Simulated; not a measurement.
# MoO6CoSr2, PBE: a self-consistent calculation at fixed positions

Program: an electronic-structure code (development build), plane waves with its own PAW datasets. The cell is strained, with displaced atoms. It was generated, and needn't be a real material.

## Input

Lengths are in Å, energies in eV and positions fractional. Keys for the starting density, mixing and convergence are left out.

```yaml
crystal:
  lattice:
    - [0.011474, 4.01463, 3.901787]
    - [4.116585, 0.031841, 3.881419]
    - [4.234302, 4.111979, -0.085875]
  atoms:
    - { symbol: Mo, position: [0.9851, 0.008785, 0.995942] }
    - { symbol: O, position: [0.725689, 0.248353, 0.250829] }
    - { symbol: O, position: [0.233302, 0.759736, 0.249282] }
    - { symbol: O, position: [0.25721, 0.74047, 0.744365] }
    - { symbol: O, position: [0.743031, 0.261896, 0.738481] }
    - { symbol: O, position: [0.262017, 0.237683, 0.755957] }
    - { symbol: O, position: [0.773375, 0.762042, 0.243576] }
    - { symbol: Co, position: [0.498205, 0.479867, 0.503007] }
    - { symbol: Sr, position: [0.25482, 0.270488, 0.241214] }
    - { symbol: Sr, position: [0.733057, 0.750214, 0.763216] }
kpoints:
  mp_grid: { grid: [4, 4, 4], shift: [0.5, 0.0, 0.0] }
magnetization:
  spin_polarized: false
scf:
  occupations: { method: fermi_dirac }
  lower_state_search: "off"
hamiltonian:
  pseudopotentials: { kind: paw }
  xc: pbe
basis:
  ecutwfc: 420
```

## Result

- Free energy: -20581.0324 eV per cell, -2058.1032 eV per atom (its zero depends on the PAW datasets)
- Energy extrapolated to zero smearing: -20580.9589 eV per cell
- Valence electrons: 87
- k-points at the start of the run: 32
- Spin: not polarised

Electrons near each atom are the smooth valence density's integral over a sphere (radii in Å: Mo 1.40, O 0.95, Co 1.39, Sr 1.40). The spheres may overlap, only waves up to 11 Å⁻¹ are summed, and the values aren't ionic charges.

| Atom | Electrons |
|---|---|
| Mo 1 | 13.22 |
| O 2 | 5.64 |
| O 3 | 5.64 |
| O 4 | 5.60 |
| O 5 | 5.65 |
| O 6 | 5.68 |
| O 7 | 5.72 |
| Co 8 | 16.96 |
| Sr 9 | 7.99 |
| Sr 10 | 7.98 |

Long-wave Fourier components of the smooth valence density, as the integral over the cell of the density times exp(-iG·r), in electrons:

| h k l | d, Å | Re | Im |
|---|---|---|---|
| 0 0 1 | 4.788 | -3.41 | 0.54 |
| 1 1 1 | 4.653 | -1.90 | -1.16 |
| 1 0 0 | 4.639 | -5.61 | 0.60 |
| 0 1 0 | 4.610 | -4.56 | -2.33 |
| 0 1 1 | 4.167 | 21.6 | 1.43 |
| 1 0 1 | 4.045 | 21.5 | -0.86 |
| 1 1 0 | 3.933 | 21.6 | 4.71 |
| 1 1 2 | 2.949 | 19.8 | -1.36 |
| 1 0 -1 | 2.898 | 19.5 | 2.30 |
| 1 -1 0 | 2.858 | 19.1 | -1.82 |
| 0 1 -1 | 2.843 | 19.1 | 1.87 |
| 1 2 1 | 2.824 | 18.8 | 1.63 |
| 2 1 1 | 2.798 | 18.8 | 4.83 |
| 0 1 2 | 2.537 | -5.62 | -0.97 |

This state isn't known to be the ground state. Spin polarisation was switched off, and a magnetic state may lie much lower.
